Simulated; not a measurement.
# HgY4Cd, a composed functional: a self-consistent calculation at fixed positions

Program: an electronic-structure code (development build), plane waves with its own PAW datasets. The cell is a known structure type with other elements put in, then strained and with its atoms displaced. It was generated, and needn't be a real material.

## Input

Lengths are in Å, energies in eV and positions fractional. Keys for the starting density, mixing and convergence are left out.

```yaml
crystal:
  lattice:
    - [0.046148, -0.107864, 4.497909]
    - [5.969254, -6.128021, 2.453118]
    - [6.020329, 6.225244, -2.330768]
  atoms:
    - { symbol: Hg, position: [0.009264, 0.999706, 0.994419] }
    - { symbol: "Y", position: [0.385109, 0.024163, 0.263098] }
    - { symbol: "Y", position: [0.585166, 0.282246, 0.994502] }
    - { symbol: "Y", position: [0.144132, 0.98288, 0.714222] }
    - { symbol: "Y", position: [0.954137, 0.706865, 0.046866] }
    - { symbol: Cd, position: [0.740239, 0.487865, 0.521228] }
kpoints:
  mp_grid: { grid: [4, 2, 2], shift: [0.0, 0.0, 0.0] }
magnetization:
  spin_polarized: false
scf:
  occupations: { method: fermi_dirac, width: 0.0518 }
  lower_state_search: "off"
hamiltonian:
  pseudopotentials: { kind: paw }
  xc: { exchange: r2scan, correlation: pbe }
basis:
  ecutwfc: 500
```

## Result

- Free energy: -37524.0392 eV per cell, -6254.0065 eV per atom (its zero depends on the PAW datasets)
- Energy extrapolated to zero smearing: -37523.9898 eV per cell
- Valence electrons: 84
- k-points at the start of the run: 12
- Spin: not polarised

Electrons near each atom are the smooth valence density's integral over a sphere (radii in Å: Hg 1.40, Y 1.40, Cd 1.40). The spheres may overlap, only waves up to 11 Å⁻¹ are summed, and the values aren't ionic charges.

| Atom | Electrons |
|---|---|
| Hg 1 | 18.99 |
| Y 2 | 8.72 |
| Y 3 | 8.67 |
| Y 4 | 8.62 |
| Y 5 | 8.62 |
| Cd 6 | 18.50 |

Long-wave Fourier components of the smooth valence density, as its integral over the cell times exp(-iG·r), in electrons:

| h k l | d, Å | Re | Im |
|---|---|---|---|
| 0 0 1 | 8.634 | 16.2 | 0.42 |
| 0 1 0 | 8.491 | 14.7 | -2.00 |
| 0 1 -1 | 6.117 | 28.3 | 2.08 |
| 0 1 1 | 5.993 | 29.6 | -0.54 |
| 0 0 2 | 4.317 | 31.2 | -8.59 |
| 1 1 -1 | 4.284 | 9.34 | 14.6 |
| 0 2 0 | 4.245 | 32.9 | 1.09 |
| 1 1 0 | 4.237 | 17.9 | -14.5 |
| 1 0 -1 | 4.179 | 17.3 | -17.4 |
| 1 0 0 | 4.154 | 14.3 | 10.6 |
| 0 1 -2 | 3.881 | -18.9 | -6.13 |
| 0 2 -1 | 3.841 | -8.95 | -7.10 |
| 0 1 2 | 3.817 | -11.0 | 2.41 |
| 0 2 1 | 3.779 | -17.6 | 0.85 |

This state isn't known to be the ground state.
